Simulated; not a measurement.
# Ga4Sr4As4, a composed functional: a self-consistent calculation at fixed positions

Program: an electronic-structure code (development build), plane waves with its own PAW datasets. The cell is a known structure type with other elements put in, then strained and with its atoms displaced. It was generated, and needn't be a real material.

## Input

Lengths are in Å, energies in eV and positions fractional. Keys for the starting density, mixing and convergence are left out.

```yaml
crystal:
  lattice:
    - [4.580064, 0.004749, -0.0097]
    - [-2.285919, 3.926804, 0.001303]
    - [-0.039771, -0.016795, 18.711266]
  atoms:
    - { symbol: Ga, position: [0.33328, 0.687708, 0.162609] }
    - { symbol: Ga, position: [0.624067, 0.340542, 0.65081] }
    - { symbol: Ga, position: [0.390845, 0.727942, 0.345167] }
    - { symbol: Ga, position: [0.65975, 0.3229, 0.845806] }
    - { symbol: Sr, position: [0.984152, 0.982044, 0.002743] }
    - { symbol: Sr, position: [0.963377, 0.979936, 0.513586] }
    - { symbol: As, position: [0.326678, 0.587873, 0.606931] }
    - { symbol: As, position: [0.668594, 0.366529, 0.123246] }
    - { symbol: As, position: [0.329862, 0.668296, 0.888804] }
    - { symbol: As, position: [0.634463, 0.335936, 0.386766] }
    - { symbol: Sr, position: [0.988104, 0.011219, 0.256882] }
    - { symbol: Sr, position: [0.015773, 0.972498, 0.758515] }
kpoints:
  mp_grid: { grid: [5, 5, 1], shift: [0.5, 0.5, 0.5] }
magnetization:
  spin_polarized: false
scf:
  occupations: { method: fermi_dirac, width: 0.0137 }
  lower_state_search: "off"
hamiltonian:
  pseudopotentials: { kind: paw }
  xc: { exchange: slater, correlation: pbe }
basis:
  ecutwfc: 420
```

## Result

- Free energy: -47248.1511 eV per cell, -3937.3459 eV per atom (its zero depends on the PAW datasets)
- Energy extrapolated to zero smearing: -47248.1486 eV per cell
- Valence electrons: 152
- k-points at the start of the run: 13
- Spin: not polarised

Electrons near each atom are the smooth valence density's integral over a sphere (radii in Å: Ga 1.40, Sr 1.40, As 1.40). The spheres may overlap, only waves up to 11 Å⁻¹ are summed, and the values aren't ionic charges.

| Atom | Electrons |
|---|---|
| Ga 1 | 11.83 |
| Ga 2 | 11.96 |
| Ga 3 | 11.89 |
| Ga 4 | 11.86 |
| Sr 5 | 7.94 |
| Sr 6 | 8.00 |
| As 7 | 14.02 |
| As 8 | 13.88 |
| As 9 | 13.88 |
| As 10 | 13.90 |
| Sr 11 | 8.07 |
| Sr 12 | 8.05 |

Long-wave Fourier components of the smooth valence density, as its integral over the cell times exp(-iG·r), in electrons:

| h k l | d, Å | Re | Im |
|---|---|---|---|
| 0 0 1 | 18.711 | -1.51 | -1.17 |
| 0 0 2 | 9.356 | -10.6 | 0.21 |
| 0 0 3 | 6.237 | -3.43 | 7.00 |
| 0 0 4 | 4.678 | -51.9 | -2.88 |
| 1 0 0 | 3.961 | -26.7 | 0.65 |
| 1 -1 0 | 3.953 | -9.65 | -2.79 |
| 0 1 0 | 3.929 | -21.2 | 1.38 |
| 1 0 -1 | 3.878 | 4.14 | -3.04 |
| 1 0 1 | 3.871 | 5.56 | 2.66 |
| 1 -1 -1 | 3.870 | -9.44 | -5.89 |
| 1 -1 1 | 3.866 | -2.64 | 2.65 |
| 0 1 -1 | 3.847 | -4.88 | 7.32 |
| 0 1 1 | 3.844 | 8.56 | -0.47 |
| 0 0 5 | 3.742 | 6.56 | 6.86 |

This state isn't known to be the ground state.
